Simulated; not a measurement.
# Se4Nb2Na2, PBE: a self-consistent calculation at fixed positions

Program: an electronic-structure code (development build), plane waves with its own PAW datasets. The cell is strained, with displaced atoms. It was generated, and needn't be a real material.

## Input

Lengths are in Å, energies in eV and positions fractional. Keys for the starting density, mixing and convergence are left out.

```yaml
crystal:
  lattice:
    - [1.717888, 3.029409, 0.116802]
    - [-1.795304, 3.074105, 0.011147]
    - [0.46706, 0.326556, 15.486228]
  atoms:
    - { symbol: Se, position: [0.347593, 0.319036, 0.133066] }
    - { symbol: Se, position: [0.635445, 0.680577, 0.638626] }
    - { symbol: Se, position: [0.293192, 0.414859, 0.36844] }
    - { symbol: Se, position: [0.690684, 0.672171, 0.852309] }
    - { symbol: Nb, position: [0.09049, 0.926726, 0.261412] }
    - { symbol: Nb, position: [0.991055, 0.991018, 0.753393] }
    - { symbol: Na, position: [0.006121, 0.988816, 0.998155] }
    - { symbol: Na, position: [0.947316, 0.034602, 0.503711] }
kpoints:
  mp_grid: { grid: [6, 6, 2], shift: [0.0, 0.0, 0.5] }
magnetization:
  spin_polarized: false
scf:
  occupations: { method: fermi_dirac }
  lower_state_search: "off"
hamiltonian:
  pseudopotentials: { kind: paw }
  xc: pbe
basis:
  ecutwfc: 420
```

## Result

- Free energy: -33959.9148 eV per cell, -4244.9893 eV per atom (its zero depends on the PAW datasets)
- Energy extrapolated to zero smearing: -33959.8990 eV per cell
- Valence electrons: 108
- k-points at the start of the run: 36
- Spin: not polarised

Electrons near each atom are the smooth valence density's integral over a sphere (radii in Å: Se 1.40, Nb 1.40, Na 1.40). The spheres may overlap, only waves up to 11 Å⁻¹ are summed, and the values aren't ionic charges.

| Atom | Electrons |
|---|---|
| Se 1 | 15.03 |
| Se 2 | 15.15 |
| Se 3 | 15.29 |
| Se 4 | 15.33 |
| Nb 5 | 11.26 |
| Nb 6 | 11.42 |
| Na 7 | 8.30 |
| Na 8 | 8.33 |

Long-wave Fourier components of the smooth valence density, as its integral over the cell times exp(-iG·r), in electrons:

| h k l | d, Å | Re | Im |
|---|---|---|---|
| 0 0 1 | 15.454 | -1.44 | 1.72 |
| 0 0 2 | 7.727 | -15.9 | 1.55 |
| 0 0 3 | 5.152 | 0.26 | -4.32 |
| 0 0 4 | 3.864 | -16.0 | -5.60 |
| 0 0 5 | 3.091 | 1.82 | -1.03 |
| 0 1 0 | 3.077 | 2.29 | 6.65 |
| 1 1 0 | 3.049 | 7.01 | 2.73 |
| 0 1 -1 | 3.036 | 27.3 | -5.50 |
| 1 1 1 | 3.016 | 24.1 | -2.49 |
| 1 0 0 | 3.005 | 5.04 | -2.36 |
| 0 1 1 | 2.999 | -20.9 | 1.94 |
| 1 0 1 | 2.991 | -32.6 | -0.74 |
| 1 1 -1 | 2.967 | -30.7 | 2.77 |
| 1 0 -1 | 2.910 | 32.1 | 0.39 |

This state isn't known to be the ground state.
